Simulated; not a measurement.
# Li2PbCd, HSE06: a self-consistent calculation at fixed positions

Program: an electronic-structure code (development build), plane waves with its own PAW datasets. The cell is strained, with displaced atoms. It was generated, and needn't be a real material.

## Input

Lengths are in Å, energies in eV and positions fractional. Keys for the starting density, mixing and convergence are left out.

```yaml
crystal:
  lattice:
    - [0.039064, 3.304211, 3.428554]
    - [3.686595, -0.078951, 3.546569]
    - [3.648877, 3.384507, -0.041233]
  atoms:
    - { symbol: Li, position: [0.136797, 0.279874, 0.296578] }
    - { symbol: Pb, position: [0.004866, 0.05074, 0.968644] }
    - { symbol: Cd, position: [0.723744, 0.775919, 0.792329] }
    - { symbol: Li, position: [0.493514, 0.525262, 0.524273] }
kpoints:
  mp_grid: { grid: [3, 3, 3], shift: [0, 0, 0] }
magnetization:
  spin_polarized: false
scf:
  occupations: { method: fermi_dirac }
hamiltonian:
  pseudopotentials: { kind: paw }
  xc: hse06
basis:
  ecutwfc: 420
```

## Result

The hybrid ran on the mesh above. Its free energy and density were then corrected to a 5×4×5 mesh, by adding the change that a PBE run showed between the two meshes.

- Free energy: -20578.4428 eV per cell, -5144.6107 eV per atom (its zero depends on the PAW datasets)
- Valence electrons: 40
- k-points at the start of the run: 14
- Spin: not polarised

Electrons near each atom are the smooth valence density's integral over a sphere (radii in Å: Li 1.40, Pb 1.40, Cd 1.40). The spheres may overlap, only waves up to 11 Å⁻¹ are summed, and the values aren't ionic charges.

| Atom | Electrons |
|---|---|
| Li 1 | 2.58 |
| Pb 2 | 12.14 |
| Cd 3 | 18.74 |
| Li 4 | 2.48 |

Long-wave Fourier components of the smooth valence density, as its integral over the cell times exp(-iG·r), in electrons:

| h k l | d, Å | Re | Im |
|---|---|---|---|
| 0 1 0 | 4.143 | 9.49 | 10.9 |
| 0 0 1 | 4.087 | 11.0 | 15.5 |
| 1 1 1 | 4.014 | 2.96 | -14.1 |
| 1 0 0 | 3.958 | 6.32 | 13.5 |
| 0 1 1 | 3.648 | -4.65 | 5.51 |
| 1 1 0 | 3.505 | -6.35 | -4.27 |
| 1 0 1 | 3.381 | -5.97 | 1.85 |
| 1 2 1 | 2.555 | 19.5 | -8.34 |
| 1 0 -1 | 2.501 | 18.9 | 5.28 |
| 0 1 -1 | 2.492 | 20.0 | -1.52 |
| 1 1 2 | 2.481 | 18.9 | -6.40 |
| 1 -1 0 | 2.478 | 19.2 | 7.03 |
| 2 1 1 | 2.379 | 19.0 | -1.16 |
| 0 2 1 | 2.198 | -1.68 | -8.69 |

This state isn't known to be the ground state.
